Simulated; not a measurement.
# Br2O6Ge, r2SCAN: a self-consistent calculation at fixed positions

Program: an electronic-structure code (development build), plane waves with its own PAW datasets. The cell is a known structure type with other elements put in, at an estimated volume. It was generated, and needn't be a real material.

## Input

Lengths are in Å, energies in eV and positions fractional. Keys for the starting density, mixing and convergence are left out.

```yaml
crystal:
  lattice:
    - [5.253172, 0.0, 0.0]
    - [-2.626586, 4.549382, 0.0]
    - [0.0, 0.0, 4.323487]
  atoms:
    - { symbol: Br, position: [0.3333, 0.6667, 0.695] }
    - { symbol: Br, position: [0.6667, 0.3333, 0.305] }
    - { symbol: O, position: [0.144, 0.856, 0.213] }
    - { symbol: O, position: [0.144, 0.288, 0.213] }
    - { symbol: O, position: [0.712, 0.856, 0.213] }
    - { symbol: O, position: [0.856, 0.144, 0.787] }
    - { symbol: O, position: [0.288, 0.144, 0.787] }
    - { symbol: O, position: [0.856, 0.712, 0.787] }
    - { symbol: Ge, position: [0.0, 0.0, 0.0] }
kpoints:
  mp_grid: { grid: [4, 4, 4], shift: [0.0, 0.0, 0.0] }
magnetization:
  spin_polarized: false
scf:
  occupations: { method: gaussian, width: 0.0677 }
  lower_state_search: "off"
hamiltonian:
  pseudopotentials: { kind: paw }
  xc: r2scan
basis:
  ecutwfc: 500
```

## Result

- Free energy: -13269.8067 eV per cell, -1474.4230 eV per atom (its zero depends on the PAW datasets)
- Energy extrapolated to zero smearing: -13269.7936 eV per cell
- Valence electrons: 64
- k-points at the start of the run: 24
- Spin: not polarised

Electrons near each atom are the smooth valence density's integral over a sphere (radii in Å: Br 1.40, O 0.95, Ge 1.40). The spheres may overlap, only waves up to 11 Å⁻¹ are summed, and the values aren't ionic charges.

| Atom | Electrons |
|---|---|
| Br 1 | 5.57 |
| Br 2 | 5.57 |
| O 3 | 5.65 |
| O 4 | 5.65 |
| O 5 | 5.65 |
| O 6 | 5.65 |
| O 7 | 5.65 |
| O 8 | 5.65 |
| Ge 9 | 19.96 |

Long-wave Fourier components of the smooth valence density, as its integral over the cell times exp(-iG·r), in electrons:

| h k l | d, Å | Re | Im |
|---|---|---|---|
| 0 1 0 | 4.549 | 17.4 | 0.00 |
| 1 0 0 | 4.549 | 17.4 | 0.00 |
| 1 -1 0 | 4.549 | 17.4 | 0.00 |
| 0 0 1 | 4.324 | 15.4 | 0.00 |
| 0 1 1 | 3.134 | 13.4 | 0.00 |
| 0 1 -1 | 3.134 | 12.1 | 0.00 |
| 1 0 1 | 3.134 | 12.1 | 0.00 |
| 1 0 -1 | 3.134 | 13.4 | 0.00 |
| 1 -1 1 | 3.134 | 13.4 | 0.00 |
| 1 -1 -1 | 3.134 | 12.1 | 0.00 |
| 1 1 0 | 2.627 | 6.44 | 0.00 |
| 1 -2 0 | 2.627 | 6.44 | 0.00 |
| 2 -1 0 | 2.627 | 6.44 | 0.00 |
| 0 2 0 | 2.275 | -2.67 | 0.00 |

This state isn't known to be the ground state.
